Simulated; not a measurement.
# Se2K3NaO7, r2SCAN: a self-consistent calculation at fixed positions

Program: an electronic-structure code (development build), plane waves with its own PAW datasets. The cell is a crystal's, with a point defect. It was generated, and needn't be a real material.

## Input

Lengths are in Å, energies in eV and positions fractional. Keys for the starting density, mixing and convergence are left out.

```yaml
crystal:
  lattice:
    - [5.812427, -0.022966, 0.082073]
    - [-2.926103, 4.99728, -0.104312]
    - [0.104947, -0.093427, 7.339421]
  atoms:
    - { symbol: Se, position: [0.342252, 0.665572, 0.282663] }
    - { symbol: Se, position: [0.655597, 0.298599, 0.717279] }
    - { symbol: K, position: [0.347646, 0.648676, 0.82292] }
    - { symbol: K, position: [0.666229, 0.308688, 0.171635] }
    - { symbol: K, position: [0.018962, 0.994614, 0.508636] }
    - { symbol: Na, position: [0.025531, 0.01725, 0.99312] }
    - { symbol: O, position: [0.340566, 0.700732, 0.473306] }
    - { symbol: O, position: [0.630856, 0.325892, 0.515107] }
    - { symbol: O, position: [0.185303, 0.353303, 0.209104] }
    - { symbol: O, position: [0.629459, 0.817484, 0.221842] }
    - { symbol: O, position: [0.176125, 0.84729, 0.203162] }
    - { symbol: O, position: [0.390512, 0.19964, 0.789819] }
    - { symbol: O, position: [0.807204, 0.184034, 0.798922] }
kpoints:
  mp_grid: { grid: [4, 4, 3], shift: [0.5, 0.5, 0.5] }
magnetization:
  spin_polarized: false
scf:
  occupations: { method: fermi_dirac }
  lower_state_search: "off"
hamiltonian:
  pseudopotentials: { kind: paw }
  xc: r2scan
basis:
  ecutwfc: 500
```

## Result

- Free energy: -21046.1018 eV per cell, -1618.9309 eV per atom (its zero depends on the PAW datasets)
- Energy extrapolated to zero smearing: -21046.1018 eV per cell
- Valence electrons: 110
- k-points at the start of the run: 24
- Spin: not polarised

Electrons near each atom are the smooth valence density's integral over a sphere (radii in Å: Se 1.40, K 1.40, Na 1.40, O 0.95). The spheres may overlap, only waves up to 11 Å⁻¹ are summed, and the values aren't ionic charges.

| Atom | Electrons |
|---|---|
| Se 1 | 19.73 |
| Se 2 | 19.99 |
| K 3 | 7.84 |
| K 4 | 7.87 |
| K 5 | 7.85 |
| Na 6 | 8.35 |
| O 7 | 6.30 |
| O 8 | 6.03 |
| O 9 | 5.84 |
| O 10 | 6.06 |
| O 11 | 5.64 |
| O 12 | 6.25 |
| O 13 | 6.09 |

Long-wave Fourier components of the smooth valence density, as its integral over the cell times exp(-iG·r), in electrons:

| h k l | d, Å | Re | Im |
|---|---|---|---|
| 0 0 1 | 7.335 | -2.44 | -5.18 |
| 1 -1 0 | 5.036 | -11.3 | 3.59 |
| 1 0 0 | 5.004 | -15.7 | -6.57 |
| 0 1 0 | 4.984 | -0.95 | -7.61 |
| 1 -1 1 | 4.226 | 23.8 | -1.03 |
| 0 1 -1 | 4.172 | -22.0 | -6.48 |
| 1 0 1 | 4.156 | -11.6 | -3.55 |
| 1 0 -1 | 4.112 | 25.9 | 1.81 |
| 1 -1 -1 | 4.082 | -12.1 | 5.29 |
| 0 1 1 | 4.075 | 33.4 | -0.07 |
| 0 0 2 | 3.668 | -27.7 | -1.22 |
| 1 -1 2 | 3.019 | 5.04 | -6.69 |
| 0 1 -2 | 2.990 | 25.3 | 4.69 |
| 1 0 2 | 2.975 | 32.7 | -1.21 |

This state isn't known to be the ground state.
